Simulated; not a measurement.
# FeSnRu2, PBE0: a self-consistent calculation at fixed positions

Program: an electronic-structure code (development build), plane waves with its own PAW datasets. The cell matches entry 1523355 of the Crystallography Open Database, at 1.004 times its volume per atom.

## Input

Lengths are in Å, energies in eV and positions fractional. Keys for the starting density, mixing and convergence are left out.

```yaml
crystal:
  lattice:
    - [0.0, 3.105015, 3.105015]
    - [3.105015, 0.0, 3.105015]
    - [3.105015, 3.105015, 0.0]
  atoms:
    - { symbol: Fe, position: [0.0, 0.0, 0.0], spin: 4.0 }
    - { symbol: Sn, position: [0.5, 0.5, 0.5] }
    - { symbol: Ru, position: [0.25, 0.25, 0.25], spin: 2.0 }
    - { symbol: Ru, position: [0.75, 0.75, 0.75], spin: 2.0 }
kpoints:
  mp_grid: { grid: [3, 3, 3], shift: [0, 0, 0] }
magnetization:
  spin_polarized: true
scf:
  occupations: { method: fermi_dirac }
  lower_state_search: full
hamiltonian:
  pseudopotentials: { kind: paw }
  xc: pbe0
basis:
  ecutwfc: 420
```

## Result

The hybrid ran on the mesh above. Its free energy and density were then corrected to a 5×5×5 mesh, by adding the change that a PBE run showed between the two meshes.

- Free energy: -22267.7157 eV per cell, -5566.9289 eV per atom (its zero depends on the PAW datasets)
- Valence electrons: 62
- Spin: collinear
- Total spin moment of the cell: about 4.2 μB

Electrons near each atom are the smooth valence density's integral over a sphere (radii in Å: Fe 1.40, Sn 1.40, Ru 1.40). The spheres may overlap, only waves up to 11 Å⁻¹ are summed, and the values aren't ionic charges. The spin moments are the program's own, from other spheres that don't overlap.

| Atom | Electrons | Spin moment, μB |
|---|---|---|
| Fe 1 | 15.47 | 3.57 |
| Sn 2 | 12.64 | -0.04 |
| Ru 3 | 15.28 | 0.50 |
| Ru 4 | 15.28 | 0.50 |

Long-wave Fourier components of the smooth valence density, as its integral over the cell times exp(-iG·r), in electrons:

| h k l | d, Å | Re | Im |
|---|---|---|---|
| 0 0 1 | 3.585 | 3.03 | 0.00 |
| 0 1 0 | 3.585 | 3.03 | 0.00 |
| 1 0 0 | 3.585 | 3.03 | 0.00 |
| 1 1 1 | 3.585 | 3.03 | 0.00 |
| 0 1 1 | 3.105 | -0.08 | 0.00 |
| 1 0 1 | 3.105 | -0.08 | 0.00 |
| 1 1 0 | 3.105 | -0.07 | 0.00 |
| 0 1 -1 | 2.196 | 28.3 | 0.00 |
| 1 0 -1 | 2.196 | 28.3 | 0.00 |
| 1 1 2 | 2.196 | 28.3 | 0.00 |
| 1 2 1 | 2.196 | 28.3 | 0.00 |
| 1 -1 0 | 2.196 | 28.3 | 0.00 |
| 2 1 1 | 2.196 | 28.3 | 0.00 |
| 0 1 2 | 1.872 | 3.04 | 0.00 |

This state isn't known to be the ground state.
